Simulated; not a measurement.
# C6Pd3Rb6, PBE: a self-consistent calculation at fixed positions

Program: an electronic-structure code (development build), plane waves with its own PAW datasets. The cell is a slab in vacuum. It was generated, and needn't be a real material.

## Input

Lengths are in Å, energies in eV and positions fractional. Keys for the starting density, mixing and convergence are left out.

```yaml
crystal:
  lattice:
    - [5.335521, 0.0, 0.0]
    - [-2.664007, 4.749155, 0.0]
    - [0.0, 0.0, 23.840859]
  atoms:
    - { symbol: C, position: [0.98234, 0.988525, 0.05021] }
    - { symbol: C, position: [0.021406, 0.013966, 0.268505] }
    - { symbol: C, position: [0.002972, 0.02586, 0.487218] }
    - { symbol: C, position: [0.001294, 0.012334, 0.102692] }
    - { symbol: C, position: [0.995949, 0.012408, 0.327123] }
    - { symbol: C, position: [0.020882, 0.015931, 0.540322] }
    - { symbol: Pd, position: [0.011753, 0.027562, 0.186475] }
    - { symbol: Pd, position: [0.015909, 0.036241, 0.408018] }
    - { symbol: Pd, position: [0.025961, 0.025762, 0.618352] }
    - { symbol: Rb, position: [0.32313, 0.668295, 0.032995] }
    - { symbol: Rb, position: [0.350644, 0.676075, 0.245166] }
    - { symbol: Rb, position: [0.35257, 0.675546, 0.46511] }
    - { symbol: Rb, position: [0.662487, 0.33763, 0.121865] }
    - { symbol: Rb, position: [0.709664, 0.364876, 0.346336] }
    - { symbol: Rb, position: [0.679733, 0.35028, 0.566762] }
kpoints:
  mp_grid: { grid: [4, 4, 1], shift: [0.0, 0.0, 0.0] }
magnetization:
  spin_polarized: false
scf:
  occupations: { method: fermi_dirac }
  lower_state_search: "off"
hamiltonian:
  pseudopotentials: { kind: paw }
  xc: pbe
basis:
  ecutwfc: 420
```

## Result

- Free energy: -42024.7326 eV per cell, -2801.6488 eV per atom (its zero depends on the PAW datasets)
- Energy extrapolated to zero smearing: -42024.7313 eV per cell
- Valence electrons: 132
- k-points at the start of the run: 10
- Spin: not polarised

Electrons near each atom are the smooth valence density's integral over a sphere (radii in Å: C 1.06, Pd 1.40, Rb 1.40). The spheres may overlap, only waves up to 11 Å⁻¹ are summed, and the values aren't ionic charges.

| Atom | Electrons |
|---|---|
| C 1 | 4.13 |
| C 2 | 3.98 |
| C 3 | 4.35 |
| C 4 | 4.30 |
| C 5 | 4.01 |
| C 6 | 4.34 |
| Pd 7 | 17.60 |
| Pd 8 | 17.76 |
| Pd 9 | 17.43 |
| Rb 10 | 7.45 |
| Rb 11 | 7.47 |
| Rb 12 | 7.47 |
| Rb 13 | 7.47 |
| Rb 14 | 7.47 |
| Rb 15 | 7.47 |

Long-wave Fourier components of the smooth valence density, as its integral over the cell times exp(-iG·r), in electrons:

| h k l | d, Å | Re | Im |
|---|---|---|---|
| 0 0 1 | 23.841 | -30.8 | -47.0 |
| 0 0 2 | 11.920 | 11.8 | -24.4 |
| 0 0 3 | 7.947 | -3.64 | 0.11 |
| 0 0 4 | 5.960 | -18.6 | 1.75 |
| 0 0 5 | 4.768 | 28.9 | -8.85 |
| 0 1 0 | 4.749 | 44.5 | -8.28 |
| 0 1 1 | 4.658 | -17.5 | -4.04 |
| 0 1 -1 | 4.658 | -15.9 | 20.2 |
| 1 0 0 | 4.653 | 46.7 | -4.10 |
| 1 -1 0 | 4.650 | 46.1 | 4.38 |
| 1 0 1 | 4.567 | -19.2 | -15.0 |
| 1 0 -1 | 4.567 | -16.7 | 11.1 |
| 1 -1 1 | 4.564 | -13.3 | -10.2 |
| 1 -1 -1 | 4.564 | -22.7 | 15.0 |

This state isn't known to be the ground state.
